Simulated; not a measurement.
# C2AlSH5, PBE: a self-consistent calculation at fixed positions

Program: an electronic-structure code (development build), plane waves with its own PAW datasets. The system is an isolated atom, molecule or cluster in a periodic box.

## Input

Lengths are in Å, energies in eV and positions fractional. Keys for the starting density, mixing and convergence are left out.

```yaml
crystal:
  lattice:
    - [12.831694, 0.0, 0.0]
    - [0.0, 12.937389, 0.0]
    - [0.0, 0.0, 14.457065]
  atoms:
    - { symbol: C, position: [0.5597168, 0.468376652, 0.436817095] }
    - { symbol: C, position: [0.580282063, 0.5755711, 0.382236434] }
    - { symbol: Al, position: [0.477017685, 0.472219374, 0.528364857] }
    - { symbol: S, position: [0.36862906, 0.471230739, 0.65064163] }
    - { symbol: H, position: [0.594997157, 0.407109939, 0.41628969] }
    - { symbol: H, position: [0.599539155, 0.634382535, 0.432979501] }
    - { symbol: H, position: [0.497976233, 0.594426932, 0.353992971] }
    - { symbol: H, position: [0.63137094, 0.567860084, 0.327185035] }
    - { symbol: H, position: [0.386306751, 0.365617465, 0.672814965] }
kpoints:
  mp_grid: { grid: [1, 1, 1], shift: [0.0, 0.0, 0.0] }
magnetization:
  spin_polarized: false
scf:
  occupations: { method: gaussian, width: 0.0111 }
  lower_state_search: "off"
hamiltonian:
  pseudopotentials: { kind: paw }
  xc: pbe
basis:
  ecutwfc: 420
```

## Result

- Free energy: -2017.8823 eV per cell, -224.2091 eV per atom (its zero depends on the PAW datasets)
- Energy extrapolated to zero smearing: -2017.8823 eV per cell
- Valence electrons: 22
- k-points at the start of the run: 1
- Spin: not polarised

Electrons near each atom are the smooth valence density's integral over a sphere (radii in Å: C 1.06, Al 1.40, S 1.32, H 0.66). The spheres may overlap, only waves up to 11 Å⁻¹ are summed, and the values aren't ionic charges.

| Atom | Electrons |
|---|---|
| C 1 | 4.32 |
| C 2 | 4.49 |
| Al 3 | 2.56 |
| S 4 | 5.40 |
| H 5 | 1.04 |
| H 6 | 0.89 |
| H 7 | 0.81 |
| H 8 | 0.94 |
| H 9 | 0.68 |

Long-wave Fourier components of the smooth valence density, as its integral over the cell times exp(-iG·r), in electrons:

| h k l | d, Å | Re | Im |
|---|---|---|---|
| 0 0 1 | 14.457 | -15.8 | -0.73 |
| 0 1 0 | 12.937 | -19.5 | -0.09 |
| 1 0 0 | 12.832 | -17.5 | -0.02 |
| 0 1 1 | 9.641 | 17.2 | 0.49 |
| 0 1 -1 | 9.641 | 11.0 | -0.29 |
| 1 0 1 | 9.597 | 19.7 | 0.65 |
| 1 0 -1 | 9.597 | 6.12 | -2.70 |
| 1 1 0 | 9.111 | 13.3 | 0.10 |
| 1 -1 0 | 9.111 | 17.7 | 0.37 |
| 1 1 1 | 7.708 | -18.5 | -0.75 |
| 1 1 -1 | 7.708 | -1.77 | 2.27 |
| 1 -1 1 | 7.708 | -16.4 | -0.35 |
| 1 -1 -1 | 7.708 | -9.13 | 1.82 |
| 0 0 2 | 7.229 | 3.08 | 3.15 |

This state isn't known to be the ground state.
